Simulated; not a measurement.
# Nb4Te4I4, PBE with spin-orbit coupling: a self-consistent calculation at fixed positions

Program: an electronic-structure code (development build), plane waves with its own PAW datasets. The cell is a known structure type with other elements put in, then strained and with its atoms displaced. It was generated, and needn't be a real material.

## Input

Lengths are in Å, energies in eV and positions fractional. Keys for the starting density, mixing and convergence are left out.

```yaml
crystal:
  lattice:
    - [0.032206, 5.822197, 5.790065]
    - [5.533536, 0.197678, 5.624593]
    - [5.706582, 5.829771, 0.024633]
  atoms:
    - { symbol: Nb, position: [0.402142, 0.401419, 0.402103] }
    - { symbol: Nb, position: [0.787502, 0.40579, 0.402351] }
    - { symbol: Nb, position: [0.407723, 0.399916, 0.797835] }
    - { symbol: Nb, position: [0.389781, 0.801053, 0.414229] }
    - { symbol: Te, position: [0.604302, 0.633763, 0.626951] }
    - { symbol: Te, position: [0.126076, 0.630469, 0.619531] }
    - { symbol: Te, position: [0.630113, 0.613805, 0.124089] }
    - { symbol: Te, position: [0.62173, 0.137087, 0.624498] }
    - { symbol: I, position: [0.121206, 0.125291, 0.122897] }
    - { symbol: I, position: [0.612819, 0.124686, 0.141245] }
    - { symbol: I, position: [0.126965, 0.12817, 0.619404] }
    - { symbol: I, position: [0.125772, 0.613146, 0.132863] }
kpoints:
  mp_grid: { grid: [3, 3, 3], shift: [0.5, 0.5, 0.5] }
magnetization:
  noncollinear: true
  spin_orbit: true
scf:
  occupations: { method: fermi_dirac }
hamiltonian:
  pseudopotentials: { kind: paw_fr }
  xc: pbe
basis:
  ecutwfc: 420
```

## Result

- Free energy: -76210.3797 eV per cell, -6350.8650 eV per atom (its zero depends on the PAW datasets)
- Energy extrapolated to zero smearing: -76210.2406 eV per cell
- Valence electrons: 184
- k-points at the start of the run: 14
- Spin: spinor wavefunctions, with every site's spin moment under 0.01 μB

Electrons near each atom are the smooth valence density's integral over a sphere (radii in Å: Nb 1.40, Te 1.40, I 1.40). The spheres may overlap, only waves up to 11 Å⁻¹ are summed, and the values aren't ionic charges.

| Atom | Electrons |
|---|---|
| Nb 1 | 11.51 |
| Nb 2 | 11.53 |
| Nb 3 | 11.55 |
| Nb 4 | 11.50 |
| Te 5 | 14.53 |
| Te 6 | 14.44 |
| Te 7 | 14.39 |
| Te 8 | 14.56 |
| I 9 | 15.07 |
| I 10 | 15.08 |
| I 11 | 15.08 |
| I 12 | 15.07 |

Long-wave Fourier components of the smooth valence density, as its integral over the cell times exp(-iG·r), in electrons:

| h k l | d, Å | Re | Im |
|---|---|---|---|
| 1 1 1 | 6.647 | -22.8 | 11.0 |
| 0 0 1 | 6.613 | -25.3 | -11.2 |
| 1 0 0 | 6.597 | -24.9 | -12.2 |
| 0 1 0 | 6.346 | -23.8 | -11.4 |
| 1 0 1 | 5.722 | 15.8 | 0.04 |
| 1 1 0 | 5.691 | 15.5 | 0.03 |
| 0 1 1 | 5.600 | 10.3 | -0.48 |
| 2 1 1 | 4.105 | 4.64 | -4.50 |
| 1 1 2 | 4.078 | 3.55 | -4.93 |
| 1 0 -1 | 4.044 | 4.41 | 2.98 |
| 0 1 -1 | 3.968 | 4.11 | -1.48 |
| 1 2 1 | 3.941 | 3.57 | 0.38 |
| 1 -1 0 | 3.930 | 3.65 | -1.76 |
| 2 1 2 | 3.502 | 5.78 | 12.6 |

This state isn't known to be the ground state.
